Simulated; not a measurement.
# SLi2Cl, PBE: a self-consistent calculation at fixed positions

Program: an electronic-structure code (development build), plane waves with its own PAW datasets. The cell is a known structure type with other elements put in, then strained and with its atoms displaced. It was generated, and needn't be a real material.

## Input

Lengths are in Å, energies in eV and positions fractional. Keys for the starting density, mixing and convergence are left out.

```yaml
crystal:
  lattice:
    - [0.03177, 3.323707, 3.23883]
    - [3.354386, 0.014095, 3.256505]
    - [3.442519, 3.429515, -0.074038]
  atoms:
    - { symbol: S, position: [0.081082, 0.964764, 0.054638] }
    - { symbol: Li, position: [0.508347, 0.51626, 0.467134] }
    - { symbol: Li, position: [0.300627, 0.246727, 0.237789] }
    - { symbol: Cl, position: [0.770486, 0.738396, 0.731442] }
kpoints:
  mp_grid: { grid: [5, 5, 5], shift: [0.0, 0.5, 0.5] }
magnetization:
  spin_polarized: false
scf:
  occupations: { method: fermi_dirac, width: 0.0106 }
  lower_state_search: "off"
hamiltonian:
  pseudopotentials: { kind: paw }
  xc: pbe
basis:
  ecutwfc: 420
```

## Result

- Free energy: -2392.8932 eV per cell, -598.2233 eV per atom (its zero depends on the PAW datasets)
- Energy extrapolated to zero smearing: -2392.8924 eV per cell
- Valence electrons: 19
- k-points at the start of the run: 63
- Spin: not polarised

Electrons near each atom are the smooth valence density's integral over a sphere (radii in Å: S 1.32, Li 1.40, Cl 1.28). The spheres may overlap, only waves up to 11 Å⁻¹ are summed, and the values aren't ionic charges.

| Atom | Electrons |
|---|---|
| S 1 | 5.14 |
| Li 2 | 2.35 |
| Li 3 | 2.43 |
| Cl 4 | 6.15 |

Long-wave Fourier components of the smooth valence density, as its integral over the cell times exp(-iG·r), in electrons:

| h k l | d, Å | Re | Im |
|---|---|---|---|
| 0 0 1 | 3.965 | 1.29 | 0.91 |
| 1 1 1 | 3.848 | 1.69 | -4.98 |
| 0 1 0 | 3.830 | 1.31 | 3.61 |
| 1 0 0 | 3.803 | 1.22 | 0.91 |
| 0 1 1 | 3.381 | -0.86 | -1.17 |
| 1 0 1 | 3.367 | -2.02 | -1.56 |
| 1 1 0 | 3.283 | -0.97 | -0.37 |
| 1 1 2 | 2.429 | 6.36 | -0.64 |
| 0 1 -1 | 2.383 | 6.71 | 0.10 |
| 1 0 -1 | 2.375 | 6.92 | -1.88 |
| 1 -1 0 | 2.345 | 6.33 | -1.83 |
| 1 2 1 | 2.337 | 6.45 | -0.62 |
| 2 1 1 | 2.320 | 5.59 | -2.13 |
| 0 1 2 | 2.067 | -0.41 | -0.89 |

This state isn't known to be the ground state.
